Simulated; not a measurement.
# Br8Mo2, a composed functional: a self-consistent calculation at fixed positions

Program: an electronic-structure code (development build), plane waves with its own PAW datasets. The cell is a known structure type with other elements put in, at an estimated volume. It was generated, and needn't be a real material.

## Input

Lengths are in Å, energies in eV and positions fractional. Keys for the starting density, mixing and convergence are left out.

```yaml
crystal:
  lattice:
    - [0.0, 7.092526, 0.0]
    - [4.076628, -3.546263, 4.598261]
    - [4.384923, 3.546263, -4.598261]
  atoms:
    - { symbol: Br, position: [0.66734, 0.19182, 0.85714] }
    - { symbol: Br, position: [0.33266, 0.80818, 0.14286] }
    - { symbol: Br, position: [0.26673, 0.7441, 0.69806] }
    - { symbol: Br, position: [0.22069, 0.2559, 0.30194] }
    - { symbol: Br, position: [0.73327, 0.2559, 0.30194] }
    - { symbol: Br, position: [0.77931, 0.7441, 0.69806] }
    - { symbol: Br, position: [0.2132, 0.24133, 0.81493] }
    - { symbol: Br, position: [0.7868, 0.75867, 0.18507] }
    - { symbol: Mo, position: [0.22198, 0.0, 0.0] }
    - { symbol: Mo, position: [0.77802, 0.0, 0.0] }
kpoints:
  mp_grid: { grid: [3, 3, 3], shift: [0.0, 0.0, 0.5] }
magnetization:
  spin_polarized: false
scf:
  occupations: { method: gaussian, width: 0.0771 }
  lower_state_search: "off"
hamiltonian:
  pseudopotentials: { kind: paw }
  xc: { exchange: { pbe: 0.66, rpw86: 0.34 }, correlation: lda }
basis:
  ecutwfc: 420
```

## Result

- Free energy: -32714.1382 eV per cell, -3271.4138 eV per atom (its zero depends on the PAW datasets)
- Energy extrapolated to zero smearing: -32714.1187 eV per cell
- Valence electrons: 84
- k-points at the start of the run: 10
- Spin: not polarised

Electrons near each atom are the smooth valence density's integral over a sphere (radii in Å: Br 1.40, Mo 1.40). The spheres may overlap, only waves up to 11 Å⁻¹ are summed, and the values aren't ionic charges.

| Atom | Electrons |
|---|---|
| Br 1 | 6.25 |
| Br 2 | 6.25 |
| Br 3 | 6.16 |
| Br 4 | 6.16 |
| Br 5 | 6.16 |
| Br 6 | 6.16 |
| Br 7 | 6.18 |
| Br 8 | 6.18 |
| Mo 9 | 12.77 |
| Mo 10 | 12.77 |

Long-wave Fourier components of the smooth valence density, as the integral over the cell of the density times exp(-iG·r), in electrons:

| h k l | d, Å | Re | Im |
|---|---|---|---|
| 0 0 1 | 6.332 | 28.0 | 0.00 |
| 0 1 0 | 6.124 | 27.4 | 0.00 |
| 1 -1 1 | 5.616 | 2.01 | 0.00 |
| 1 0 0 | 5.616 | 2.01 | 0.00 |
| 1 0 1 | 5.434 | 3.71 | 0.00 |
| 1 -1 0 | 5.434 | 3.71 | 0.00 |
| 0 1 -1 | 4.598 | 26.0 | 0.00 |
| 0 1 1 | 4.228 | 19.7 | 0.00 |
| 1 -1 2 | 3.548 | -0.29 | 0.00 |
| 1 0 -1 | 3.548 | -0.29 | 0.00 |
| 2 -1 1 | 3.546 | -16.4 | 0.00 |
| 1 1 0 | 3.474 | 0.83 | 0.00 |
| 1 -2 1 | 3.474 | 0.83 | 0.00 |
| 1 0 2 | 3.412 | 1.25 | 0.00 |

This state isn't known to be the ground state.
